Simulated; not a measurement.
# Rh4Pr2, LDA: a self-consistent calculation at fixed positions

Program: an electronic-structure code (development build), plane waves with its own PAW datasets. The cell is a known structure type with other elements put in, then strained and with its atoms displaced. It was generated, and needn't be a real material.

## Input

Lengths are in Å, energies in eV and positions fractional. Keys for the starting density, mixing and convergence are left out.

```yaml
crystal:
  lattice:
    - [0.022143, 3.755481, 3.822092]
    - [3.774183, -0.009519, 3.853754]
    - [3.823497, 3.836457, -0.058832]
  atoms:
    - { symbol: Rh, position: [0.621083, 0.61518, 0.635561] }
    - { symbol: Rh, position: [0.145546, 0.624239, 0.606235] }
    - { symbol: Rh, position: [0.640439, 0.609168, 0.109982] }
    - { symbol: Rh, position: [0.627162, 0.108726, 0.629199] }
    - { symbol: Pr, position: [0.010409, 0.014333, 0.976804] }
    - { symbol: Pr, position: [0.266197, 0.245857, 0.244035] }
kpoints:
  mp_grid: { grid: [4, 4, 4], shift: [0.5, 0.0, 0.5] }
magnetization:
  spin_polarized: false
scf:
  occupations: { method: gaussian, width: 0.0753 }
  lower_state_search: "off"
hamiltonian:
  pseudopotentials: { kind: paw }
  xc: lda
basis:
  ecutwfc: 420
```

## Result

- Free energy: -38621.5072 eV per cell, -6436.9179 eV per atom (its zero depends on the PAW datasets)
- Energy extrapolated to zero smearing: -38621.4746 eV per cell
- Valence electrons: 94
- k-points at the start of the run: 32
- Spin: not polarised

Electrons near each atom are the smooth valence density's integral over a sphere (radii in Å: Rh 1.40, Pr 1.40). The spheres may overlap, only waves up to 11 Å⁻¹ are summed, and the values aren't ionic charges.

| Atom | Electrons |
|---|---|
| Rh 1 | 16.34 |
| Rh 2 | 16.33 |
| Rh 3 | 16.31 |
| Rh 4 | 16.33 |
| Pr 5 | 10.53 |
| Pr 6 | 10.52 |

Long-wave Fourier components of the smooth valence density, as its integral over the cell times exp(-iG·r), in electrons:

| h k l | d, Å | Re | Im |
|---|---|---|---|
| 0 0 1 | 4.481 | -9.80 | 12.6 |
| 0 1 0 | 4.404 | -11.1 | 9.32 |
| 1 1 1 | 4.391 | -9.05 | -12.0 |
| 1 0 0 | 4.356 | -12.0 | 9.83 |
| 1 1 0 | 3.866 | 1.52 | -0.70 |
| 1 0 1 | 3.799 | -0.86 | 1.11 |
| 0 1 1 | 3.787 | -1.90 | -0.24 |
| 0 1 -1 | 2.742 | 9.38 | -2.38 |
| 1 0 -1 | 2.715 | 9.70 | 3.61 |
| 1 1 2 | 2.708 | 9.45 | 0.67 |
| 1 2 1 | 2.696 | 9.28 | -1.05 |
| 2 1 1 | 2.679 | 9.21 | 0.34 |
| 1 -1 0 | 2.658 | 8.98 | -0.31 |
| 1 1 -1 | 2.347 | 12.5 | -18.4 |

This state isn't known to be the ground state.
